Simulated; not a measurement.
# P4In2Ge4, a composed functional: a self-consistent calculation at fixed positions

Program: an electronic-structure code (development build), plane waves with its own PAW datasets. The cell is a known structure type with other elements put in, at an estimated volume. It was generated, and needn't be a real material.

## Input

Lengths are in Å, energies in eV and positions fractional. Keys for the starting density, mixing and convergence are left out.

```yaml
crystal:
  lattice:
    - [6.943524, 0.0, 0.0]
    - [0.0, 6.943524, 0.0]
    - [0.0, 0.0, 3.967918]
  atoms:
    - { symbol: P, position: [0.17813, 0.67813, 0.5] }
    - { symbol: P, position: [0.32187, 0.17813, 0.5] }
    - { symbol: P, position: [0.82187, 0.32187, 0.5] }
    - { symbol: P, position: [0.67813, 0.82187, 0.5] }
    - { symbol: In, position: [0.0, 0.0, 0.0] }
    - { symbol: In, position: [0.5, 0.5, 0.0] }
    - { symbol: Ge, position: [0.37847, 0.87847, 0.0] }
    - { symbol: Ge, position: [0.12153, 0.37847, 0.0] }
    - { symbol: Ge, position: [0.62153, 0.12153, 0.0] }
    - { symbol: Ge, position: [0.87847, 0.62153, 0.0] }
kpoints:
  mp_grid: { grid: [3, 3, 5], shift: [0.5, 0.5, 0.5] }
magnetization:
  spin_polarized: false
scf:
  occupations: { method: fermi_dirac }
  lower_state_search: "off"
hamiltonian:
  pseudopotentials: { kind: paw }
  xc: { exchange: r2scan, correlation: pbe }
basis:
  ecutwfc: 500
```

## Result

- Free energy: -31461.8447 eV per cell, -3146.1845 eV per atom (its zero depends on the PAW datasets)
- Energy extrapolated to zero smearing: -31461.7493 eV per cell
- Valence electrons: 102
- k-points at the start of the run: 9
- Spin: not polarised

Electrons near each atom are the smooth valence density's integral over a sphere (radii in Å: P 1.39, In 1.40, Ge 1.40). The spheres may overlap, only waves up to 11 Å⁻¹ are summed, and the values aren't ionic charges.

| Atom | Electrons |
|---|---|
| P 1 | 4.20 |
| P 2 | 4.20 |
| P 3 | 4.20 |
| P 4 | 4.20 |
| In 5 | 11.39 |
| In 6 | 11.39 |
| Ge 7 | 12.86 |
| Ge 8 | 12.86 |
| Ge 9 | 12.86 |
| Ge 10 | 12.86 |

Long-wave Fourier components of the smooth valence density, as its integral over the cell times exp(-iG·r), in electrons:

| h k l | d, Å | Re | Im |
|---|---|---|---|
| 1 1 0 | 4.910 | -6.86 | 0.00 |
| 1 -1 0 | 4.910 | -6.86 | 0.00 |
| 0 0 1 | 3.968 | 51.3 | 0.00 |
| 0 2 0 | 3.472 | 12.9 | 0.00 |
| 2 0 0 | 3.472 | 12.9 | 0.00 |
| 1 2 0 | 3.105 | 21.8 | 0.00 |
| 1 -2 0 | 3.105 | -21.8 | 0.00 |
| 2 1 0 | 3.105 | -21.8 | 0.00 |
| 2 -1 0 | 3.105 | 21.8 | 0.00 |
| 1 1 1 | 3.086 | -3.58 | 0.00 |
| 1 1 -1 | 3.086 | -3.58 | 0.00 |
| 1 -1 1 | 3.086 | -3.58 | 0.00 |
| 1 -1 -1 | 3.086 | -3.58 | 0.00 |
| 0 2 1 | 2.613 | 17.8 | 0.00 |

This state isn't known to be the ground state.
